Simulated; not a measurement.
# Rh4Nd2, a composed functional: a self-consistent calculation at fixed positions

Program: an electronic-structure code (development build), plane waves with its own PAW datasets. The cell is a known structure type with other elements put in, at an estimated volume. It was generated, and needn't be a real material.

## Input

Lengths are in Å, energies in eV and positions fractional. Keys for the starting density, mixing and convergence are left out.

```yaml
crystal:
  lattice:
    - [0.0, 3.740835, 3.740835]
    - [3.740835, 0.0, 3.740835]
    - [3.740835, 3.740835, 0.0]
  atoms:
    - { symbol: Rh, position: [0.625, 0.625, 0.625] }
    - { symbol: Rh, position: [0.125, 0.625, 0.625] }
    - { symbol: Rh, position: [0.625, 0.625, 0.125] }
    - { symbol: Rh, position: [0.625, 0.125, 0.625] }
    - { symbol: Nd, position: [0.0, 0.0, 0.0] }
    - { symbol: Nd, position: [0.25, 0.25, 0.25] }
kpoints:
  mp_grid: { grid: [3, 3, 3], shift: [0, 0, 0] }
magnetization:
  spin_polarized: false
scf:
  occupations: { method: fermi_dirac }
hamiltonian:
  pseudopotentials: { kind: paw }
  xc: { exchange: pbe, correlation: pbe, exx: { coeff: 0.3 } }
basis:
  ecutwfc: 420
```

## Result

The hybrid ran on the mesh above. Its free energy and density were then corrected to a 4×4×4 mesh, by adding the change that a PBE run showed between the two meshes.

- Free energy: -40279.9383 eV per cell, -6713.3231 eV per atom (its zero depends on the PAW datasets)
- Valence electrons: 96
- Spin: not polarised

Electrons near each atom are the smooth valence density's integral over a sphere (radii in Å: Rh 1.40, Nd 1.40). The spheres may overlap, only waves up to 11 Å⁻¹ are summed, and the values aren't ionic charges.

| Atom | Electrons |
|---|---|
| Rh 1 | 16.50 |
| Rh 2 | 16.51 |
| Rh 3 | 16.51 |
| Rh 4 | 16.51 |
| Nd 5 | 11.59 |
| Nd 6 | 11.59 |

Long-wave Fourier components of the smooth valence density, as the integral over the cell of the density times exp(-iG·r), in electrons:

| h k l | d, Å | Re | Im |
|---|---|---|---|
| 0 0 1 | 4.319 | -9.82 | 9.82 |
| 0 1 0 | 4.319 | -9.82 | 9.82 |
| 1 0 0 | 4.319 | -9.82 | 9.82 |
| 1 1 1 | 4.319 | -9.84 | -9.84 |
| 0 1 -1 | 2.645 | 10.7 | 0.00 |
| 1 0 -1 | 2.645 | 10.7 | 0.00 |
| 1 1 2 | 2.645 | 10.7 | 0.00 |
| 1 2 1 | 2.645 | 10.7 | 0.00 |
| 1 -1 0 | 2.645 | 10.7 | 0.00 |
| 2 1 1 | 2.645 | 10.7 | 0.00 |
| 0 1 2 | 2.256 | 15.3 | 15.3 |
| 0 2 1 | 2.256 | 15.3 | 15.3 |
| 1 0 2 | 2.256 | 15.3 | 15.3 |
| 1 1 -1 | 2.256 | 15.3 | -15.3 |

This state isn't known to be the ground state. Spin polarisation was switched off, and a magnetic state may lie much lower.
